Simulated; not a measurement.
# SrGeO3, a composed functional: a self-consistent calculation at fixed positions

Program: an electronic-structure code (development build), plane waves with its own PAW datasets. The cell matches entry 1551300 of the Crystallography Open Database, at 1.013 times its volume per atom.

## Input

Lengths are in Å, energies in eV and positions fractional. Keys for the starting density, mixing and convergence are left out.

```yaml
crystal:
  lattice:
    - [3.81486496, 0.0, 0.0]
    - [0.0, 3.81486496, 0.0]
    - [0.0, 0.0, 3.81486496]
  atoms:
    - { symbol: Sr, position: [0.0, 0.0, 0.0] }
    - { symbol: Ge, position: [0.5, 0.5, 0.5] }
    - { symbol: O, position: [0.0, 0.5, 0.5] }
    - { symbol: O, position: [0.5, 0.0, 0.5] }
    - { symbol: O, position: [0.5, 0.5, 0.0] }
kpoints:
  mp_grid: { grid: [5, 5, 5], shift: [0.0, 0.0, 0.0] }
magnetization:
  spin_polarized: false
scf:
  occupations: { method: fermi_dirac }
  lower_state_search: "off"
hamiltonian:
  pseudopotentials: { kind: paw }
  xc: { exchange: { b88: 0.85, slater: 0.15 }, correlation: pbesol }
basis:
  ecutwfc: 420
```

## Result

- Free energy: -9537.3098 eV per cell, -1907.4620 eV per atom (its zero depends on the PAW datasets)
- Energy extrapolated to zero smearing: -9537.3065 eV per cell
- Valence electrons: 42
- k-points at the start of the run: 10
- Spin: not polarised

Electrons near each atom are the smooth valence density's integral over a sphere (radii in Å: Sr 1.40, Ge 1.40, O 0.95). The spheres may overlap, only waves up to 11 Å⁻¹ are summed, and the values aren't ionic charges.

| Atom | Electrons |
|---|---|
| Sr 1 | 8.14 |
| Ge 2 | 14.29 |
| O 3 | 5.77 |
| O 4 | 5.77 |
| O 5 | 5.77 |

Long-wave Fourier components of the smooth valence density, as its integral over the cell times exp(-iG·r), in electrons:

| h k l | d, Å | Re | Im |
|---|---|---|---|
| 0 0 1 | 3.815 | -9.72 | 0.00 |
| 0 1 0 | 3.815 | -9.72 | 0.00 |
| 1 0 0 | 3.815 | -9.72 | 0.00 |
| 0 1 1 | 2.697 | 8.74 | 0.00 |
| 0 1 -1 | 2.697 | 8.74 | 0.00 |
| 1 0 1 | 2.697 | 8.74 | 0.00 |
| 1 0 -1 | 2.697 | 8.74 | 0.00 |
| 1 1 0 | 2.697 | 8.74 | 0.00 |
| 1 -1 0 | 2.697 | 8.74 | 0.00 |
| 1 1 1 | 2.203 | 5.37 | 0.00 |
| 1 1 -1 | 2.203 | 5.37 | 0.00 |
| 1 -1 1 | 2.203 | 5.37 | 0.00 |
| 1 -1 -1 | 2.203 | 5.37 | 0.00 |
| 0 0 2 | 1.907 | 17.6 | 0.00 |

This state isn't known to be the ground state.
